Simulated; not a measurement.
# Yb2Co4, PBE: a self-consistent calculation at fixed positions

Program: an electronic-structure code (development build), plane waves with its own PAW datasets. The cell is strained, with displaced atoms. It was generated, and needn't be a real material.

## Input

Lengths are in Å, energies in eV and positions fractional. Keys for the starting density, mixing and convergence are left out.

```yaml
crystal:
  lattice:
    - [-0.061592, 3.465097, 3.519955]
    - [3.561031, -0.103204, 3.561566]
    - [3.490276, 3.435953, -0.032449]
  atoms:
    - { symbol: Yb, position: [0.045331, 0.99512, 0.932719] }
    - { symbol: Yb, position: [0.235519, 0.258614, 0.219297] }
    - { symbol: Co, position: [0.572909, 0.692368, 0.648778] }
    - { symbol: Co, position: [0.058818, 0.610382, 0.694721] }
    - { symbol: Co, position: [0.591102, 0.678526, 0.13482] }
    - { symbol: Co, position: [0.628966, 0.124147, 0.681215] }
kpoints:
  mp_grid: { grid: [5, 4, 5], shift: [0.5, 0.5, 0.5] }
magnetization:
  spin_polarized: false
scf:
  occupations: { method: fermi_dirac }
  lower_state_search: "off"
hamiltonian:
  pseudopotentials: { kind: paw }
  xc: pbe
basis:
  ecutwfc: 420
```

## Result

- Free energy: -48093.1782 eV per cell, -8015.5297 eV per atom (its zero depends on the PAW datasets)
- Energy extrapolated to zero smearing: -48092.9102 eV per cell
- Valence electrons: 116
- k-points at the start of the run: 50
- Spin: not polarised

Electrons near each atom are the smooth valence density's integral over a sphere (radii in Å: Yb 1.40, Co 1.39). The spheres may overlap, only waves up to 11 Å⁻¹ are summed, and the values aren't ionic charges.

| Atom | Electrons |
|---|---|
| Yb 1 | 22.47 |
| Yb 2 | 22.37 |
| Co 3 | 16.97 |
| Co 4 | 16.94 |
| Co 5 | 16.92 |
| Co 6 | 16.94 |

Long-wave Fourier components of the smooth valence density, as the integral over the cell of the density times exp(-iG·r), in electrons:

| h k l | d, Å | Re | Im |
|---|---|---|---|
| 0 1 0 | 4.169 | 6.05 | 6.92 |
| 1 0 0 | 4.104 | -1.34 | -5.16 |
| 0 0 1 | 4.059 | 11.2 | 16.4 |
| 1 1 1 | 4.009 | -7.57 | 4.51 |
| 1 1 0 | 3.556 | -9.94 | -6.75 |
| 0 1 1 | 3.555 | -3.75 | 6.51 |
| 1 0 1 | 3.500 | -3.80 | -1.54 |
| 1 -1 0 | 2.542 | 24.2 | 8.05 |
| 0 1 -1 | 2.521 | 26.7 | -7.38 |
| 1 2 1 | 2.517 | 30.1 | 12.7 |
| 1 0 -1 | 2.512 | 27.9 | -13.7 |
| 2 1 1 | 2.469 | 28.2 | -7.33 |
| 1 1 2 | 2.448 | 22.4 | 9.37 |
| 0 2 1 | 2.168 | 28.1 | 25.6 |

This state isn't known to be the ground state. Spin polarisation was switched off, and a magnetic state may lie much lower.
